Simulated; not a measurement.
# Pb2Ti2O6, r2SCAN +U: a self-consistent calculation at fixed positions

Program: an electronic-structure code (development build), plane waves with its own PAW datasets. The cell matches entry 2107526 of the Crystallography Open Database, at 1.040 times its volume per atom.

## Input

Lengths are in Å, energies in eV and positions fractional. Keys for the starting density, mixing and convergence are left out.

```yaml
crystal:
  lattice:
    - [3.99595464, 0.0, 4.09383957]
    - [0.0, 3.99595464, 0.0]
    - [3.99595464, 0.0, -4.09383957]
  atoms:
    - { symbol: Pb, position: [0.0, 0.0, 0.0] }
    - { symbol: Pb, position: [0.5, 0.0, 0.5] }
    - { symbol: Ti, position: [0.0125, 0.5, 0.4875] }
    - { symbol: Ti, position: [0.5125, 0.5, 0.9875] }
    - { symbol: O, position: [0.286, 0.5, 0.214] }
    - { symbol: O, position: [0.786, 0.5, 0.714] }
    - { symbol: O, position: [0.036, 0.0, 0.464] }
    - { symbol: O, position: [0.536, 0.0, 0.964] }
    - { symbol: O, position: [0.286, 0.5, 0.714] }
    - { symbol: O, position: [0.786, 0.5, 0.214] }
kpoints:
  mp_grid: { grid: [3, 5, 3], shift: [0.0, 0.5, 0.0] }
magnetization:
  spin_polarized: true
scf:
  occupations: { method: fermi_dirac, width: 0.0122 }
hamiltonian:
  pseudopotentials: { kind: paw }
  xc: r2scan
  hubbard: { projectors: atomic, sites: [{ species: Ti, l: d, u_eff: 1.36 }] }
basis:
  ecutwfc: 500
```

## Result

- Free energy: -32268.4035 eV per cell, -3226.8403 eV per atom (its zero depends on the PAW datasets)
- Energy extrapolated to zero smearing: -32268.4035 eV per cell
- Valence electrons: 88
- k-points at the start of the run: 12
- Spin: collinear, with every site's spin moment under 0.01 μB

Electrons near each atom are the smooth valence density's integral over a sphere (radii in Å: Pb 1.40, Ti 1.40, O 0.95). The spheres may overlap, only waves up to 11 Å⁻¹ are summed, and the values aren't ionic charges.

| Atom | Electrons |
|---|---|
| Pb 1 | 11.75 |
| Pb 2 | 11.75 |
| Ti 3 | 11.60 |
| Ti 4 | 11.60 |
| O 5 | 5.70 |
| O 6 | 5.70 |
| O 7 | 5.71 |
| O 8 | 5.71 |
| O 9 | 5.71 |
| O 10 | 5.71 |

Long-wave Fourier components of the smooth valence density, as its integral over the cell times exp(-iG·r), in electrons:

| h k l | d, Å | Re | Im |
|---|---|---|---|
| 1 0 -1 | 4.094 | -7.45 | 7.17 |
| 0 1 0 | 3.996 | -8.65 | 0.00 |
| 1 0 1 | 3.996 | -8.65 | 0.00 |
| 0 0 2 | 2.860 | 19.8 | -1.71 |
| 1 1 -1 | 2.860 | 19.8 | 1.70 |
| 1 -1 -1 | 2.860 | 19.8 | 1.70 |
| 2 0 0 | 2.860 | 19.8 | 1.71 |
| 1 1 1 | 2.826 | 18.8 | 0.00 |
| 1 -1 1 | 2.826 | 18.8 | 0.00 |
| 0 1 2 | 2.325 | 19.6 | 7.94 |
| 0 1 -2 | 2.325 | 19.6 | -7.94 |
| 2 1 0 | 2.325 | 19.6 | -7.94 |
| 2 -1 0 | 2.325 | 19.6 | -7.94 |
| 2 0 -2 | 2.047 | 29.9 | -17.9 |

This state isn't known to be the ground state.
